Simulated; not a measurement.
# Mn2O4, PBE +U: a self-consistent calculation at fixed positions

Program: an electronic-structure code (development build), plane waves with its own PAW datasets. The cell is a known structure type with other elements put in, at an estimated volume. It was generated, and needn't be a real material.

## Input

Lengths are in Å, energies in eV and positions fractional. Keys for the starting density, mixing and convergence are left out.

```yaml
crystal:
  lattice:
    - [4.4271631, 0.0, 0.0]
    - [0.0, 4.4271631, 0.0]
    - [0.0, 0.0, 2.91020309]
  atoms:
    - { symbol: Mn, position: [0.0, 0.0, 0.0], spin: 3.0 }
    - { symbol: Mn, position: [0.5, 0.5, 0.5], spin: -3.0 }
    - { symbol: O, position: [0.304, 0.304, 0.0] }
    - { symbol: O, position: [0.696, 0.696, 0.0] }
    - { symbol: O, position: [0.804, 0.196, 0.5] }
    - { symbol: O, position: [0.196, 0.804, 0.5] }
kpoints:
  mp_grid: { grid: [4, 4, 6], shift: [0.0, 0.0, 0.5] }
magnetization:
  spin_polarized: true
scf:
  occupations: { method: fermi_dirac, width: 0.0225 }
hamiltonian:
  pseudopotentials: { kind: paw }
  xc: pbe
  hubbard:
    projectors: all-electron-ortho-atomic
    sites: [{ species: Mn, l: d, u_eff: 4.01 }]
basis:
  ecutwfc: 420
```

## Result

- Free energy: -10062.1197 eV per cell, -1677.0199 eV per atom (its zero depends on the PAW datasets)
- Energy extrapolated to zero smearing: -10062.1197 eV per cell
- Valence electrons: 54
- k-points at the start of the run: 21
- Spin: collinear
- Total spin moment of the cell: about 0.0 μB

Electrons near each atom are the smooth valence density's integral over a sphere (radii in Å: Mn 1.40, O 0.95). The spheres may overlap, only waves up to 11 Å⁻¹ are summed, and the values aren't ionic charges. The spin moments are the program's own, from other spheres that don't overlap.

| Atom | Electrons | Spin moment, μB |
|---|---|---|
| Mn 1 | 15.68 | 2.61 |
| Mn 2 | 15.68 | -2.61 |
| O 3 | 5.73 | 0.00 |
| O 4 | 5.73 | 0.00 |
| O 5 | 5.73 | 0.00 |
| O 6 | 5.73 | 0.00 |

Long-wave Fourier components of the smooth valence density, as its integral over the cell times exp(-iG·r), in electrons:

| h k l | d, Å | Re | Im |
|---|---|---|---|
| 1 1 0 | 3.131 | 22.7 | 0.00 |
| 1 -1 0 | 3.131 | 22.7 | 0.00 |
| 0 1 1 | 2.432 | 12.6 | 0.00 |
| 0 1 -1 | 2.432 | 12.6 | 0.00 |
| 1 0 1 | 2.432 | 12.6 | 0.00 |
| 1 0 -1 | 2.432 | 12.6 | 0.00 |
| 0 2 0 | 2.214 | 5.76 | 0.00 |
| 2 0 0 | 2.214 | 5.76 | 0.00 |
| 1 1 1 | 2.131 | -11.7 | 0.00 |
| 1 1 -1 | 2.131 | -11.7 | 0.00 |
| 1 -1 1 | 2.131 | 11.7 | 0.00 |
| 1 -1 -1 | 2.131 | 11.7 | 0.00 |
| 1 2 0 | 1.980 | 7.09 | 0.00 |
| 1 -2 0 | 1.980 | -7.09 | 0.00 |

This state isn't known to be the ground state.
